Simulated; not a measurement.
# Ir4Er4Si4, PBE: a self-consistent calculation at fixed positions

Program: an electronic-structure code (development build), plane waves with its own PAW datasets. The cell is strained, with displaced atoms. It was generated, and needn't be a real material.

## Input

Lengths are in Å, energies in eV and positions fractional. Keys for the starting density, mixing and convergence are left out.

```yaml
crystal:
  lattice:
    - [6.640764, 0.003631, 0.00038]
    - [0.002244, 4.102924, -0.002144]
    - [0.00042, -0.003838, 7.344245]
  atoms:
    - { symbol: Ir, position: [0.344518, 0.248601, 0.476652] }
    - { symbol: Ir, position: [0.182448, 0.731504, 0.945878] }
    - { symbol: Ir, position: [0.852256, 0.19743, 0.022204] }
    - { symbol: Ir, position: [0.640996, 0.706952, 0.575171] }
    - { symbol: Er, position: [0.985444, 0.28591, 0.70711] }
    - { symbol: Er, position: [0.52774, 0.775073, 0.177797] }
    - { symbol: Er, position: [0.50814, 0.291702, 0.818464] }
    - { symbol: Er, position: [0.001015, 0.763362, 0.288637] }
    - { symbol: Si, position: [0.260765, 0.278012, 0.097208] }
    - { symbol: Si, position: [0.306901, 0.766537, 0.607275] }
    - { symbol: Si, position: [0.716038, 0.226536, 0.416965] }
    - { symbol: Si, position: [0.836768, 0.762665, 0.868451] }
kpoints:
  mp_grid: { grid: [3, 5, 3], shift: [0.0, 0.0, 0.0] }
magnetization:
  spin_polarized: false
scf:
  occupations: { method: fermi_dirac }
  lower_state_search: "off"
hamiltonian:
  pseudopotentials: { kind: paw }
  xc: pbe
basis:
  ecutwfc: 420
```

## Result

- Free energy: -98635.6105 eV per cell, -8219.6342 eV per atom (its zero depends on the PAW datasets)
- Energy extrapolated to zero smearing: -98634.5839 eV per cell
- Valence electrons: 172
- k-points at the start of the run: 23
- Spin: not polarised

Electrons near each atom are the smooth valence density's integral over a sphere (radii in Å: Ir 1.40, Er 1.40, Si 1.40). The spheres may overlap, only waves up to 11 Å⁻¹ are summed, and the values aren't ionic charges.

| Atom | Electrons |
|---|---|
| Ir 1 | 16.31 |
| Ir 2 | 16.39 |
| Ir 3 | 16.42 |
| Ir 4 | 16.43 |
| Er 5 | 20.50 |
| Er 6 | 20.21 |
| Er 7 | 20.43 |
| Er 8 | 20.15 |
| Si 9 | 3.89 |
| Si 10 | 4.34 |
| Si 11 | 3.78 |
| Si 12 | 4.49 |

Long-wave Fourier components of the smooth valence density, as its integral over the cell times exp(-iG·r), in electrons:

| h k l | d, Å | Re | Im |
|---|---|---|---|
| 0 0 1 | 7.344 | 7.39 | 8.85 |
| 1 0 0 | 6.641 | -2.87 | 3.32 |
| 1 0 1 | 4.926 | 5.03 | -0.53 |
| 1 0 -1 | 4.925 | 6.80 | 3.29 |
| 0 1 0 | 4.103 | -4.47 | 0.78 |
| 0 0 2 | 3.672 | -8.75 | -3.32 |
| 0 1 -1 | 3.583 | -38.6 | 15.4 |
| 0 1 1 | 3.580 | 47.8 | -10.9 |
| 1 1 0 | 3.492 | 3.68 | 0.77 |
| 1 -1 0 | 3.489 | 2.27 | 3.52 |
| 2 0 0 | 3.320 | 39.6 | -0.63 |
| 1 0 2 | 3.214 | 7.40 | -0.95 |
| 1 0 -2 | 3.213 | -22.9 | -11.8 |
| 1 1 -1 | 3.155 | 23.0 | -0.63 |

This state isn't known to be the ground state.
